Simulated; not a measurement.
# Sb2Se4Ni4, PBE: a self-consistent calculation at fixed positions

Program: an electronic-structure code (development build), plane waves with its own PAW datasets. The cell is a known structure type with other elements put in, then strained and with its atoms displaced. It was generated, and needn't be a real material.

## Input

Lengths are in Å, energies in eV and positions fractional. Keys for the starting density, mixing and convergence are left out.

```yaml
crystal:
  lattice:
    - [3.760153, -0.134862, 0.06698]
    - [-1.99687, 3.348359, 0.060793]
    - [0.268299, 0.436088, 14.515216]
  atoms:
    - { symbol: Sb, position: [0.301557, 0.640021, 0.253835] }
    - { symbol: Sb, position: [0.657657, 0.332172, 0.75589] }
    - { symbol: Se, position: [0.325073, 0.675592, 0.594973] }
    - { symbol: Se, position: [0.674215, 0.345284, 0.085508] }
    - { symbol: Se, position: [0.323596, 0.642587, 0.907375] }
    - { symbol: Se, position: [0.673053, 0.32671, 0.401929] }
    - { symbol: Ni, position: [0.00533, 0.00049, 0.16782] }
    - { symbol: Ni, position: [0.018437, 0.010028, 0.65983] }
    - { symbol: Ni, position: [0.994738, 0.023269, 0.329783] }
    - { symbol: Ni, position: [0.986999, 0.989408, 0.831203] }
kpoints:
  mp_grid: { grid: [6, 6, 2], shift: [0.0, 0.5, 0.0] }
magnetization:
  spin_polarized: false
scf:
  occupations: { method: fermi_dirac }
  lower_state_search: "off"
hamiltonian:
  pseudopotentials: { kind: paw }
  xc: pbe
basis:
  ecutwfc: 420
```

## Result

- Free energy: -58205.6069 eV per cell, -5820.5607 eV per atom (its zero depends on the PAW datasets)
- Energy extrapolated to zero smearing: -58205.5297 eV per cell
- Valence electrons: 166
- k-points at the start of the run: 36
- Spin: not polarised

Electrons near each atom are the smooth valence density's integral over a sphere (radii in Å: Sb 1.40, Se 1.40, Ni 1.38). The spheres may overlap, only waves up to 11 Å⁻¹ are summed, and the values aren't ionic charges.

| Atom | Electrons |
|---|---|
| Sb 1 | 13.46 |
| Sb 2 | 13.40 |
| Se 3 | 15.05 |
| Se 4 | 14.95 |
| Se 5 | 15.03 |
| Se 6 | 15.06 |
| Ni 7 | 18.03 |
| Ni 8 | 18.04 |
| Ni 9 | 18.30 |
| Ni 10 | 18.23 |

Long-wave Fourier components of the smooth valence density, as its integral over the cell times exp(-iG·r), in electrons:

| h k l | d, Å | Re | Im |
|---|---|---|---|
| 0 0 1 | 14.489 | 0.37 | -0.20 |
| 0 0 2 | 7.244 | -37.5 | 1.21 |
| 0 0 3 | 4.830 | 3.11 | 2.87 |
| 0 0 4 | 3.622 | -42.0 | -6.75 |
| 1 -1 0 | 3.361 | 23.8 | 1.35 |
| 1 -1 1 | 3.277 | -0.95 | -0.81 |
| 1 -1 -1 | 3.271 | 4.52 | -1.90 |
| 0 1 0 | 3.270 | 21.8 | -3.46 |
| 0 1 1 | 3.232 | -11.1 | 1.15 |
| 1 0 0 | 3.156 | 27.3 | -1.65 |
| 0 1 -1 | 3.149 | 4.43 | 0.08 |
| 1 0 1 | 3.124 | 5.20 | -0.80 |
| 1 -1 2 | 3.054 | -31.3 | -2.08 |
| 0 1 2 | 3.051 | -23.6 | -1.37 |

This state isn't known to be the ground state.
